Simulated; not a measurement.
# TiRh, a composed functional: a self-consistent calculation at fixed positions

Program: an electronic-structure code (development build), plane waves with its own PAW datasets. The cell is a known structure type with other elements put in, at an estimated volume. It was generated, and needn't be a real material.

## Input

Lengths are in Å, energies in eV and positions fractional. Keys for the starting density, mixing and convergence are left out.

```yaml
crystal:
  lattice:
    - [3.107388, 0.0, 0.0]
    - [0.0, 3.107388, 0.0]
    - [0.0, 0.0, 3.107388]
  atoms:
    - { symbol: Ti, position: [0.5, 0.5, 0.5] }
    - { symbol: Rh, position: [0.0, 0.0, 0.0] }
kpoints:
  mp_grid: { grid: [6, 6, 6], shift: [0.5, 0.5, 0.5] }
magnetization:
  spin_polarized: false
scf:
  occupations: { method: fermi_dirac }
  lower_state_search: "off"
hamiltonian:
  pseudopotentials: { kind: paw }
  xc:
    exchange: { pbe: { weight: 1.0, kappa: 1.237, mu: 0.2678 } }
    correlation: lyp
basis:
  ecutwfc: 420
```

## Result

- Free energy: -8962.1218 eV per cell, -4481.0609 eV per atom (its zero depends on the PAW datasets)
- Energy extrapolated to zero smearing: -8962.0669 eV per cell
- Valence electrons: 29
- k-points at the start of the run: 10
- Spin: not polarised

Electrons near each atom are the smooth valence density's integral over a sphere (radii in Å: Ti 1.40, Rh 1.40). The spheres may overlap, only waves up to 11 Å⁻¹ are summed, and the values aren't ionic charges.

| Atom | Electrons |
|---|---|
| Ti 1 | 11.06 |
| Rh 2 | 16.45 |

Long-wave Fourier components of the smooth valence density, as its integral over the cell times exp(-iG·r), in electrons:

| h k l | d, Å | Re | Im |
|---|---|---|---|
| 0 0 1 | 3.107 | 3.56 | 0.00 |
| 0 1 0 | 3.107 | 3.56 | 0.00 |
| 1 0 0 | 3.107 | 3.56 | 0.00 |
| 0 1 1 | 2.197 | 13.0 | 0.00 |
| 0 1 -1 | 2.197 | 13.0 | 0.00 |
| 1 0 1 | 2.197 | 13.0 | 0.00 |
| 1 0 -1 | 2.197 | 13.0 | 0.00 |
| 1 1 0 | 2.197 | 13.0 | 0.00 |
| 1 -1 0 | 2.197 | 13.0 | 0.00 |
| 1 1 1 | 1.794 | 1.34 | 0.00 |
| 1 1 -1 | 1.794 | 1.34 | 0.00 |
| 1 -1 1 | 1.794 | 1.34 | 0.00 |
| 1 -1 -1 | 1.794 | 1.34 | 0.00 |
| 0 0 2 | 1.554 | 7.31 | 0.00 |

This state isn't known to be the ground state.
